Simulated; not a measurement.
# AgS, revPBE0: a self-consistent calculation at fixed positions

Program: an electronic-structure code (development build), plane waves with its own PAW datasets. The cell is a known structure type with other elements put in, at an estimated volume. It was generated, and needn't be a real material.

## Input

Lengths are in Å, energies in eV and positions fractional. Keys for the starting density, mixing and convergence are left out.

```yaml
crystal:
  lattice:
    - [0.0, 2.70235, 2.70235]
    - [2.70235, 0.0, 2.70235]
    - [2.70235, 2.70235, 0.0]
  atoms:
    - { symbol: Ag, position: [0.0, 0.0, 0.0] }
    - { symbol: S, position: [0.25, 0.25, 0.25] }
kpoints:
  mp_grid: { grid: [4, 4, 4], shift: [0, 0, 0] }
magnetization:
  spin_polarized: false
scf:
  occupations: { method: fermi_dirac }
hamiltonian:
  pseudopotentials: { kind: paw }
  xc: revpbe0
basis:
  ecutwfc: 420
```

## Result

The hybrid ran on the mesh above. Its free energy and density were then corrected to a 6×6×6 mesh, by adding the change that a revPBE run showed between the two meshes.

- Free energy: -8501.1568 eV per cell, -4250.5784 eV per atom (its zero depends on the PAW datasets)
- Valence electrons: 25
- k-points at the start of the run: 8
- Spin: not polarised

Electrons near each atom are the smooth valence density's integral over a sphere (radii in Å: Ag 1.40, S 1.32). The spheres may overlap, only waves up to 11 Å⁻¹ are summed, and the values aren't ionic charges.

| Atom | Electrons |
|---|---|
| Ag 1 | 18.40 |
| S 2 | 5.53 |

Long-wave Fourier components of the smooth valence density, as its integral over the cell times exp(-iG·r), in electrons:

| h k l | d, Å | Re | Im |
|---|---|---|---|
| 0 1 0 | 3.120 | 12.9 | -2.77 |
| 1 0 0 | 3.120 | 12.9 | -2.77 |
| 0 0 1 | 3.120 | 12.9 | -2.77 |
| 1 1 1 | 3.120 | 12.9 | 2.77 |
| 0 1 1 | 2.702 | 9.52 | 0.00 |
| 1 0 1 | 2.702 | 9.52 | 0.00 |
| 1 1 0 | 2.702 | 9.52 | 0.00 |
| 0 1 -1 | 1.911 | 8.46 | 0.00 |
| 1 0 -1 | 1.911 | 8.46 | 0.00 |
| 1 1 2 | 1.911 | 8.46 | 0.00 |
| 1 2 1 | 1.911 | 8.46 | 0.00 |
| 1 -1 0 | 1.911 | 8.46 | 0.00 |
| 2 1 1 | 1.911 | 8.46 | 0.00 |
| 0 2 1 | 1.630 | 5.97 | 0.13 |

This state isn't known to be the ground state.
